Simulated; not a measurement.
# K2NaF6Mo, r2SCAN: a self-consistent calculation at fixed positions

Program: an electronic-structure code (development build), plane waves with its own PAW datasets. The cell is a slab in vacuum. It was generated, and needn't be a real material.

## Input

Lengths are in Å, energies in eV and positions fractional. Keys for the starting density, mixing and convergence are left out.

```yaml
crystal:
  lattice:
    - [5.978733, 0.0, 0.0]
    - [2.965954, -5.136572, 0.0]
    - [0.0, 0.0, 19.75310972]
  atoms:
    - { symbol: K, position: [0.553709, 0.547962, 0.58704978] }
    - { symbol: K, position: [0.863402, 0.866048, 0.46864894] }
    - { symbol: Na, position: [0.570334, 0.509907, 0.40861458] }
    - { symbol: F, position: [0.364031, 0.375033, 0.46716074] }
    - { symbol: F, position: [0.543601, 0.021339, 0.59138542] }
    - { symbol: F, position: [0.048992, 0.048119, 0.58277519] }
    - { symbol: F, position: [0.895554, 0.378063, 0.47130466] }
    - { symbol: F, position: [0.072604, 0.513738, 0.58277347] }
    - { symbol: F, position: [0.36658, 0.901078, 0.47160471] }
    - { symbol: Mo, position: [0.183645, 0.227403, 0.52507328] }
kpoints:
  mp_grid: { grid: [4, 4, 1], shift: [0.0, 0.0, 0.0] }
magnetization:
  spin_polarized: false
scf:
  occupations: { method: fermi_dirac }
hamiltonian:
  pseudopotentials: { kind: paw }
  xc: r2scan
basis:
  ecutwfc: 500
```

## Result

- Free energy: -14406.3911 eV per cell, -1440.6391 eV per atom (its zero depends on the PAW datasets)
- Energy extrapolated to zero smearing: -14406.1841 eV per cell
- Valence electrons: 83
- k-points at the start of the run: 10
- Spin: not polarised

Electrons near each atom are the smooth valence density's integral over a sphere (radii in Å: K 1.40, Na 1.40, F 0.96, Mo 1.40). The spheres may overlap, only waves up to 11 Å⁻¹ are summed, and the values aren't ionic charges.

| Atom | Electrons |
|---|---|
| K 1 | 7.79 |
| K 2 | 7.80 |
| Na 3 | 8.39 |
| F 4 | 6.76 |
| F 5 | 6.68 |
| F 6 | 6.73 |
| F 7 | 6.84 |
| F 8 | 6.77 |
| F 9 | 6.76 |
| Mo 10 | 13.33 |

Long-wave Fourier components of the smooth valence density, as the integral over the cell of the density times exp(-iG·r), in electrons:

| h k l | d, Å | Re | Im |
|---|---|---|---|
| 0 0 1 | 19.753 | -75.7 | 7.09 |
| 0 0 2 | 9.877 | 56.4 | -11.2 |
| 0 0 3 | 6.584 | -31.4 | 10.3 |
| 1 0 0 | 5.178 | -2.40 | -8.00 |
| 1 1 0 | 5.157 | -6.25 | -10.9 |
| 0 1 0 | 5.137 | -5.77 | -10.6 |
| 1 0 1 | 5.008 | 4.40 | 11.8 |
| 1 0 -1 | 5.008 | -2.37 | 4.78 |
| 1 1 1 | 4.990 | 6.95 | 4.91 |
| 1 1 -1 | 4.990 | 6.74 | 15.0 |
| 0 1 1 | 4.971 | 6.58 | 14.9 |
| 0 1 -1 | 4.971 | 2.71 | 5.97 |
| 0 0 4 | 4.938 | 7.92 | -4.23 |
| 1 0 2 | 4.586 | -3.53 | -15.2 |

This state isn't known to be the ground state.
